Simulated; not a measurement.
# YFeO2, PBE with spin-orbit coupling: a self-consistent calculation at fixed positions

Program: an electronic-structure code (development build), plane waves with its own PAW datasets. The cell is a known structure type with other elements put in, then strained and with its atoms displaced. It was generated, and needn't be a real material.

## Input

Lengths are in Å, energies in eV and positions fractional. Keys for the starting density, mixing and convergence are left out.

```yaml
crystal:
  lattice:
    - [4.069895, -0.0032, 0.026687]
    - [-0.0032, 4.083212, -0.020658]
    - [0.023007, -0.01781, 3.470107]
  atoms:
    - { symbol: "Y", position: [0.496514, 0.496391, 0.504841] }
    - { symbol: Fe, position: [0.007011, 0.999665, 0.999876], spin: 4, spin_axis: [0.99998, -0.00079, 0.00656] }
    - { symbol: O, position: [0.494603, 0.999074, 0.991471] }
    - { symbol: O, position: [0.000234, 0.503147, 0.998357] }
kpoints:
  mp_grid: { grid: [5, 5, 5], shift: [0.0, 0.5, 0.5] }
magnetization:
  noncollinear: true
  spin_orbit: true
scf:
  occupations: { method: fermi_dirac }
hamiltonian:
  pseudopotentials: { kind: paw_fr }
  xc: pbe
basis:
  ecutwfc: 420
```

## Result

- Free energy: -9467.5907 eV per cell, -2366.8977 eV per atom (its zero depends on the PAW datasets)
- Energy extrapolated to zero smearing: -9467.5452 eV per cell
- Valence electrons: 39
- k-points at the start of the run: 125
- Spin: spinor wavefunctions
- Total spin moment of the cell: about (2.9, 0.0, 0.0) μB

Electrons near each atom are the smooth valence density's integral over a sphere (radii in Å: Y 1.40, Fe 1.40, O 0.95). The spheres may overlap, only waves up to 11 Å⁻¹ are summed, and the values aren't ionic charges. The spin moments are the program's own, under a smooth weight round each atom that overlaps its neighbours', so an atom can show some of a neighbour's spin and they needn't add up to the total.

| Atom | Electrons | Spin moment (x, y, z), μB |
|---|---|---|
| Y 1 | 8.66 | -0.05, 0.00, 0.00 |
| Fe 2 | 15.70 | 2.74, 0.00, 0.02 |
| O 3 | 5.62 | 0.26, 0.00, 0.00 |
| O 4 | 5.62 | 0.25, 0.00, 0.00 |

Long-wave Fourier components of the smooth valence density, as its integral over the cell times exp(-iG·r), in electrons:

| h k l | d, Å | Re | Im |
|---|---|---|---|
| 0 1 0 | 4.083 | 6.23 | 0.00 |
| 1 0 0 | 4.070 | 6.22 | -0.91 |
| 0 0 1 | 3.470 | 15.8 | 0.51 |
| 1 -1 0 | 2.885 | 7.41 | -0.72 |
| 1 1 0 | 2.880 | 7.40 | -0.33 |
| 1 0 1 | 2.658 | 15.0 | -0.82 |
| 0 1 -1 | 2.657 | 15.0 | 0.19 |
| 0 1 1 | 2.631 | 14.8 | 0.27 |
| 1 0 -1 | 2.623 | 14.8 | -0.20 |
| 1 -1 1 | 2.236 | -1.13 | -0.70 |
| 1 1 1 | 2.219 | -1.07 | -0.71 |
| 1 1 -1 | 2.214 | -1.06 | -0.50 |
| 1 -1 -1 | 2.200 | -1.03 | -0.48 |
| 0 2 0 | 2.042 | 17.8 | 0.08 |

This state isn't known to be the ground state.
